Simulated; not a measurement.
# Cs2Fe3Zn5Cd, a composed functional: a self-consistent calculation at fixed positions

Program: an electronic-structure code (development build), plane waves with its own PAW datasets. The cell is a crystal's, with a point defect. It was generated, and needn't be a real material.

## Input

Lengths are in Å, energies in eV and positions fractional. Keys for the starting density, mixing and convergence are left out.

```yaml
crystal:
  lattice:
    - [7.802787, 0.055193, 0.119774]
    - [-3.853595, 6.806823, -0.112958]
    - [0.064132, -0.032812, 4.275652]
  atoms:
    - { symbol: Cs, position: [0.333146, 0.670424, 0.995056] }
    - { symbol: Cs, position: [0.662369, 0.326656, 0.995525] }
    - { symbol: Fe, position: [0.387372, 0.00174, 0.505838] }
    - { symbol: Fe, position: [0.609032, 0.617219, 0.497011] }
    - { symbol: Fe, position: [0.996378, 0.386601, 0.475688] }
    - { symbol: Zn, position: [0.705838, 0.997435, 0.485606] }
    - { symbol: Zn, position: [0.287447, 0.287976, 0.504288] }
    - { symbol: Zn, position: [0.998239, 0.699111, 0.506437] }
    - { symbol: Zn, position: [0.185247, 0.996905, 0.028504] }
    - { symbol: Zn, position: [0.81597, 0.820576, 0.99972] }
    - { symbol: Cd, position: [0.998079, 0.182221, 0.993451] }
kpoints:
  mp_grid: { grid: [3, 3, 4], shift: [0.5, 0.0, 0.0] }
magnetization:
  spin_polarized: false
scf:
  occupations: { method: fermi_dirac }
  lower_state_search: "off"
hamiltonian:
  pseudopotentials: { kind: paw }
  xc: { exchange: { pbe: 0.76, rpbe: 0.24 }, correlation: pbe }
basis:
  ecutwfc: 420
```

## Result

- Free energy: -49638.9746 eV per cell, -4512.6341 eV per atom (its zero depends on the PAW datasets)
- Energy extrapolated to zero smearing: -49638.6509 eV per cell
- Valence electrons: 146
- k-points at the start of the run: 19
- Spin: not polarised

Electrons near each atom are the smooth valence density's integral over a sphere (radii in Å: Cs 1.40, Fe 1.40, Zn 1.40, Cd 1.40). The spheres may overlap, only waves up to 11 Å⁻¹ are summed, and the values aren't ionic charges.

| Atom | Electrons |
|---|---|
| Cs 1 | 6.74 |
| Cs 2 | 6.74 |
| Fe 3 | 15.37 |
| Fe 4 | 15.32 |
| Fe 5 | 15.43 |
| Zn 6 | 11.21 |
| Zn 7 | 11.18 |
| Zn 8 | 11.16 |
| Zn 9 | 11.31 |
| Zn 10 | 11.31 |
| Cd 11 | 18.97 |

Long-wave Fourier components of the smooth valence density, as its integral over the cell times exp(-iG·r), in electrons:

| h k l | d, Å | Re | Im |
|---|---|---|---|
| 0 1 0 | 6.833 | 14.2 | -6.50 |
| 1 0 0 | 6.816 | 17.4 | 0.17 |
| 1 -1 0 | 6.732 | 12.3 | 7.42 |
| 0 0 1 | 4.274 | -23.9 | -2.82 |
| 1 1 0 | 3.959 | -18.7 | -22.9 |
| 1 -2 0 | 3.909 | -22.5 | -12.5 |
| 2 -1 0 | 3.900 | -20.0 | 21.8 |
| 1 -1 1 | 3.665 | 17.6 | 5.96 |
| 1 0 1 | 3.652 | 20.5 | -1.50 |
| 0 1 -1 | 3.649 | 18.1 | -4.87 |
| 0 1 1 | 3.598 | 16.8 | -5.69 |
| 1 0 -1 | 3.591 | 20.4 | 1.88 |
| 1 -1 -1 | 3.554 | 16.2 | 4.31 |
| 0 2 0 | 3.417 | -1.49 | -4.99 |

This state isn't known to be the ground state.
